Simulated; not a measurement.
# Yb4In2Ge4, r2SCAN: a self-consistent calculation at fixed positions

Program: an electronic-structure code (development build), plane waves with its own PAW datasets. The cell is strained, with displaced atoms. It was generated, and needn't be a real material.

## Input

Lengths are in Å, energies in eV and positions fractional. Keys for the starting density, mixing and convergence are left out.

```yaml
crystal:
  lattice:
    - [7.220475, -0.007911, -0.007031]
    - [-0.007911, 7.212106, 0.004748]
    - [-0.004203, 0.002838, 4.303681]
  atoms:
    - { symbol: Yb, position: [0.175691, 0.668235, 0.496388] }
    - { symbol: Yb, position: [0.330852, 0.166985, 0.514728] }
    - { symbol: Yb, position: [0.831824, 0.326048, 0.4997] }
    - { symbol: Yb, position: [0.663688, 0.821697, 0.499704] }
    - { symbol: In, position: [0.001332, 0.00399, 0.98591] }
    - { symbol: In, position: [0.50599, 0.490562, 0.990596] }
    - { symbol: Ge, position: [0.37133, 0.869721, 0.999785] }
    - { symbol: Ge, position: [0.126492, 0.386246, 0.999072] }
    - { symbol: Ge, position: [0.620711, 0.115911, 0.008635] }
    - { symbol: Ge, position: [0.877036, 0.626858, 0.005679] }
kpoints:
  mp_grid: { grid: [3, 3, 4], shift: [0.5, 0.0, 0.5] }
magnetization:
  spin_polarized: false
scf:
  occupations: { method: fermi_dirac }
  lower_state_search: standard
hamiltonian:
  pseudopotentials: { kind: paw }
  xc: r2scan
basis:
  ecutwfc: 500
```

## Result

- Free energy: -83666.0409 eV per cell, -8366.6041 eV per atom (its zero depends on the PAW datasets)
- Energy extrapolated to zero smearing: -83665.8368 eV per cell
- Valence electrons: 178
- k-points at the start of the run: 18
- Spin: not polarised

Electrons near each atom are the smooth valence density's integral over a sphere (radii in Å: Yb 1.40, In 1.40, Ge 1.40). The spheres may overlap, only waves up to 11 Å⁻¹ are summed, and the values aren't ionic charges.

| Atom | Electrons |
|---|---|
| Yb 1 | 22.06 |
| Yb 2 | 22.06 |
| Yb 3 | 22.05 |
| Yb 4 | 22.07 |
| In 5 | 11.41 |
| In 6 | 11.43 |
| Ge 7 | 13.13 |
| Ge 8 | 13.13 |
| Ge 9 | 13.12 |
| Ge 10 | 13.12 |

Long-wave Fourier components of the smooth valence density, as its integral over the cell times exp(-iG·r), in electrons:

| h k l | d, Å | Re | Im |
|---|---|---|---|
| 1 0 0 | 7.221 | -1.34 | -1.20 |
| 0 1 0 | 7.212 | -0.69 | 1.00 |
| 1 -1 0 | 5.108 | -23.3 | 0.94 |
| 1 1 0 | 5.097 | -21.9 | -1.17 |
| 0 0 1 | 4.304 | -12.6 | 1.78 |
| 1 0 -1 | 3.700 | -0.82 | 0.91 |
| 0 1 1 | 3.698 | 1.89 | 1.36 |
| 1 0 1 | 3.694 | 2.96 | -0.23 |
| 0 1 -1 | 3.694 | -1.72 | -0.86 |
| 2 0 0 | 3.610 | -20.5 | -0.48 |
| 0 2 0 | 3.606 | -20.9 | -1.64 |
| 1 -1 -1 | 3.295 | 10.4 | -4.41 |
| 1 1 -1 | 3.289 | 10.1 | 3.12 |
| 1 1 1 | 3.288 | 11.9 | 2.63 |

This state isn't known to be the ground state.
